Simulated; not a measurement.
# Nb2O10P2, LDA: a self-consistent calculation at fixed positions

Program: an electronic-structure code (development build), plane waves with its own PAW datasets. The cell matches entry 1517723 of the Crystallography Open Database, at 0.991 times its volume per atom.

## Input

Lengths are in Å, energies in eV and positions fractional. Keys for the starting density, mixing and convergence are left out.

```yaml
crystal:
  lattice:
    - [6.37644579, 0.0, 0.0]
    - [0.0, 6.37644579, 0.0]
    - [0.0, 0.0, 4.09324012]
  atoms:
    - { symbol: Nb, position: [0.25, 0.25, 0.7818] }
    - { symbol: Nb, position: [0.75, 0.75, 0.2182] }
    - { symbol: O, position: [0.25, 0.25, 0.2058] }
    - { symbol: O, position: [0.75, 0.75, 0.7942] }
    - { symbol: P, position: [0.25, 0.75, 0.5] }
    - { symbol: P, position: [0.75, 0.25, 0.5] }
    - { symbol: O, position: [0.7694, 0.4443, 0.2866] }
    - { symbol: O, position: [0.0557, 0.7694, 0.2866] }
    - { symbol: O, position: [0.7306, 0.0557, 0.2866] }
    - { symbol: O, position: [0.4443, 0.7306, 0.2866] }
    - { symbol: O, position: [0.2306, 0.5557, 0.7134] }
    - { symbol: O, position: [0.9443, 0.2306, 0.7134] }
    - { symbol: O, position: [0.2694, 0.9443, 0.7134] }
    - { symbol: O, position: [0.5557, 0.2694, 0.7134] }
kpoints:
  mp_grid: { grid: [3, 3, 5], shift: [0.5, 0.5, 0.0] }
magnetization:
  spin_polarized: false
scf:
  occupations: { method: fermi_dirac }
  lower_state_search: "off"
hamiltonian:
  pseudopotentials: { kind: paw }
  xc: lda
basis:
  ecutwfc: 420
```

## Result

- Free energy: -15899.9421 eV per cell, -1135.7102 eV per atom (its zero depends on the PAW datasets)
- Energy extrapolated to zero smearing: -15899.9421 eV per cell
- Valence electrons: 96
- k-points at the start of the run: 9
- Spin: not polarised

Electrons near each atom are the smooth valence density's integral over a sphere (radii in Å: Nb 1.40, O 0.95, P 1.39). The spheres may overlap, only waves up to 11 Å⁻¹ are summed, and the values aren't ionic charges.

| Atom | Electrons |
|---|---|
| Nb 1 | 12.34 |
| Nb 2 | 12.34 |
| O 3 | 5.75 |
| O 4 | 5.75 |
| P 5 | 10.05 |
| P 6 | 10.05 |
| O 7 | 5.94 |
| O 8 | 5.94 |
| O 9 | 5.94 |
| O 10 | 5.94 |
| O 11 | 5.94 |
| O 12 | 5.94 |
| O 13 | 5.94 |
| O 14 | 5.94 |

Long-wave Fourier components of the smooth valence density, as its integral over the cell times exp(-iG·r), in electrons:

| h k l | d, Å | Re | Im |
|---|---|---|---|
| 1 1 0 | 4.509 | -8.76 | 0.00 |
| 1 -1 0 | 4.509 | 8.76 | 0.00 |
| 0 0 1 | 4.093 | -8.09 | 0.00 |
| 0 1 1 | 3.445 | 17.7 | 0.00 |
| 0 1 -1 | 3.445 | -17.7 | 0.00 |
| 1 0 1 | 3.445 | 17.7 | 0.00 |
| 1 0 -1 | 3.445 | -17.7 | 0.00 |
| 0 2 0 | 3.188 | -30.4 | 0.00 |
| 2 0 0 | 3.188 | -30.4 | 0.00 |
| 1 1 1 | 3.031 | -11.0 | 0.00 |
| 1 1 -1 | 3.031 | -11.0 | 0.00 |
| 1 -1 1 | 3.031 | 11.0 | 0.00 |
| 1 -1 -1 | 3.031 | 11.0 | 0.00 |
| 0 2 1 | 2.515 | -1.77 | 0.00 |

This state isn't known to be the ground state.
